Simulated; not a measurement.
# F8Sc4, a composed functional: a self-consistent calculation at fixed positions

Program: an electronic-structure code (development build), plane waves with its own PAW datasets. The cell is a known structure type with other elements put in, then strained and with its atoms displaced. It was generated, and needn't be a real material.

## Input

Lengths are in Å, energies in eV and positions fractional. Keys for the starting density, mixing and convergence are left out.

```yaml
crystal:
  lattice:
    - [-0.001506, 5.12608, -0.019004]
    - [5.086327, -0.001506, -0.044774]
    - [2.587696, 2.581508, -5.285874]
  atoms:
    - { symbol: F, position: [0.106474, 0.320351, 0.910936] }
    - { symbol: F, position: [0.833859, 0.963982, 0.418299] }
    - { symbol: F, position: [0.463114, 0.749635, 0.915497] }
    - { symbol: F, position: [0.250036, 0.617788, 0.416636] }
    - { symbol: F, position: [0.875711, 0.673017, 0.088676] }
    - { symbol: F, position: [0.170559, 0.033461, 0.589205] }
    - { symbol: F, position: [0.524755, 0.231716, 0.093936] }
    - { symbol: F, position: [0.759184, 0.380927, 0.582516] }
    - { symbol: Sc, position: [0.875171, 0.619982, 0.74583] }
    - { symbol: Sc, position: [0.11976, 0.372296, 0.242924] }
    - { symbol: Sc, position: [0.374205, 0.120377, 0.741047] }
    - { symbol: Sc, position: [0.619546, 0.87014, 0.254289] }
kpoints:
  mp_grid: { grid: [4, 4, 4], shift: [0.0, 0.5, 0.0] }
magnetization:
  spin_polarized: false
scf:
  occupations: { method: fermi_dirac }
  lower_state_search: "off"
hamiltonian:
  pseudopotentials: { kind: paw }
  xc: { exchange: { pbe: 0.4, rpbe: 0.6 }, correlation: pbesol }
basis:
  ecutwfc: 420
```

## Result

- Free energy: -15069.6841 eV per cell, -1255.8070 eV per atom (its zero depends on the PAW datasets)
- Energy extrapolated to zero smearing: -15069.4975 eV per cell
- Valence electrons: 100
- k-points at the start of the run: 32
- Spin: not polarised

Electrons near each atom are the smooth valence density's integral over a sphere (radii in Å: F 0.96, Sc 1.40). The spheres may overlap, only waves up to 11 Å⁻¹ are summed, and the values aren't ionic charges.

| Atom | Electrons |
|---|---|
| F 1 | 6.80 |
| F 2 | 6.80 |
| F 3 | 6.81 |
| F 4 | 6.81 |
| F 5 | 6.81 |
| F 6 | 6.82 |
| F 7 | 6.81 |
| F 8 | 6.80 |
| Sc 9 | 9.86 |
| Sc 10 | 9.84 |
| Sc 11 | 10.58 |
| Sc 12 | 10.65 |

Long-wave Fourier components of the smooth valence density, as its integral over the cell times exp(-iG·r), in electrons:

| h k l | d, Å | Re | Im |
|---|---|---|---|
| 0 0 1 | 5.253 | -1.04 | -0.08 |
| 1 0 1 | 4.620 | -2.34 | 0.60 |
| 0 1 1 | 4.609 | -2.24 | -0.12 |
| 1 0 0 | 4.594 | 3.55 | -0.08 |
| 0 1 0 | 4.547 | -1.98 | 0.06 |
| 1 -1 0 | 3.611 | -0.79 | 0.27 |
| 1 1 1 | 3.609 | 1.31 | -0.07 |
| 1 1 2 | 2.999 | 23.8 | 3.22 |
| 1 -1 -1 | 2.986 | -21.8 | 1.05 |
| 1 -1 1 | 2.966 | 22.6 | 0.46 |
| 1 1 0 | 2.951 | -23.4 | -1.97 |
| 0 1 2 | 2.908 | -10.8 | 0.24 |
| 1 0 2 | 2.902 | 9.87 | 0.38 |
| 1 0 -1 | 2.882 | -10.6 | -0.99 |

This state isn't known to be the ground state.
